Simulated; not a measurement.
# Ti4Ge4Pt4, r2SCAN: a self-consistent calculation at fixed positions

Program: an electronic-structure code (development build), plane waves with its own PAW datasets. The cell is a crystal's, with a point defect. It was generated, and needn't be a real material.

## Input

Lengths are in Å, energies in eV and positions fractional. Keys for the starting density, mixing and convergence are left out.

```yaml
crystal:
  lattice:
    - [0.042268, -0.038192, 5.727746]
    - [5.856162, 0.060627, 0.042268]
    - [3.009842, 5.95985, 2.846816]
  atoms:
    - { symbol: Ti, position: [0.262903, 0.256008, 0.499916], spin: 1.0 }
    - { symbol: Ge, position: [0.751092, 0.745296, 0.498726] }
    - { symbol: Ge, position: [0.486855, 0.008308, 0.993718] }
    - { symbol: Ge, position: [0.00898, 0.498568, 0.002119] }
    - { symbol: Ti, position: [0.013486, 0.000491, 0.998378], spin: 1.0 }
    - { symbol: Ti, position: [0.490324, 0.475128, 0.029209], spin: 1.0 }
    - { symbol: Ti, position: [0.741942, 0.24992, 0.510038], spin: 1.0 }
    - { symbol: Ge, position: [0.267543, 0.741256, 0.493114] }
    - { symbol: Pt, position: [0.118649, 0.143786, 0.240576] }
    - { symbol: Pt, position: [0.629814, 0.628586, 0.243061] }
    - { symbol: Pt, position: [0.863152, 0.374238, 0.753946] }
    - { symbol: Pt, position: [0.375475, 0.868298, 0.761597] }
kpoints:
  mp_grid: { grid: [4, 4, 3], shift: [0.0, 0.0, 0.0] }
magnetization:
  spin_polarized: true
scf:
  occupations: { method: cold, width: 0.0935 }
hamiltonian:
  pseudopotentials: { kind: paw }
  xc: r2scan
basis:
  ecutwfc: 500
```

## Result

- Free energy: -77382.8897 eV per cell, -6448.5741 eV per atom (its zero depends on the PAW datasets)
- Energy extrapolated to zero smearing: -77382.8897 eV per cell
- Valence electrons: 176
- k-points at the start of the run: 26
- Spin: collinear
- Total spin moment of the cell: about 0.3 μB

Electrons near each atom are the smooth valence density's integral over a sphere (radii in Å: Ti 1.40, Ge 1.40, Pt 1.40). The spheres may overlap, only waves up to 11 Å⁻¹ are summed, and the values aren't ionic charges. The spin moments are the program's own, from other spheres that don't overlap.

| Atom | Electrons | Spin moment, μB |
|---|---|---|
| Ti 1 | 11.15 | 0.14 |
| Ge 2 | 13.26 | 0.00 |
| Ge 3 | 13.38 | 0.00 |
| Ge 4 | 13.44 | 0.00 |
| Ti 5 | 11.20 | -0.01 |
| Ti 6 | 11.27 | 0.01 |
| Ti 7 | 11.19 | 0.07 |
| Ge 8 | 13.11 | 0.00 |
| Pt 9 | 17.61 | 0.01 |
| Pt 10 | 17.60 | 0.00 |
| Pt 11 | 17.51 | 0.01 |
| Pt 12 | 17.55 | 0.00 |

Long-wave Fourier components of the smooth valence density, as the integral over the cell of the density times exp(-iG·r), in electrons:

| h k l | d, Å | Re | Im |
|---|---|---|---|
| 0 0 1 | 5.947 | 3.03 | -1.44 |
| 0 1 1 | 5.296 | 1.90 | -3.08 |
| 0 1 0 | 5.210 | -2.79 | 1.48 |
| 1 0 0 | 5.187 | -2.62 | -1.41 |
| 1 0 1 | 5.133 | 1.20 | -4.10 |
| 1 1 1 | 4.125 | -4.60 | -0.30 |
| 1 -1 0 | 4.064 | -4.45 | -0.05 |
| 1 1 2 | 3.397 | -4.74 | 46.4 |
| 1 -1 -1 | 3.393 | -7.07 | 47.3 |
| 1 1 0 | 3.381 | -5.08 | -46.3 |
| 1 -1 1 | 3.319 | -2.76 | -51.5 |
| 0 1 2 | 3.315 | -2.95 | 8.01 |
| 1 0 -1 | 3.280 | 2.93 | -3.00 |
| 0 1 -1 | 3.252 | 2.03 | -8.90 |

This state isn't known to be the ground state.
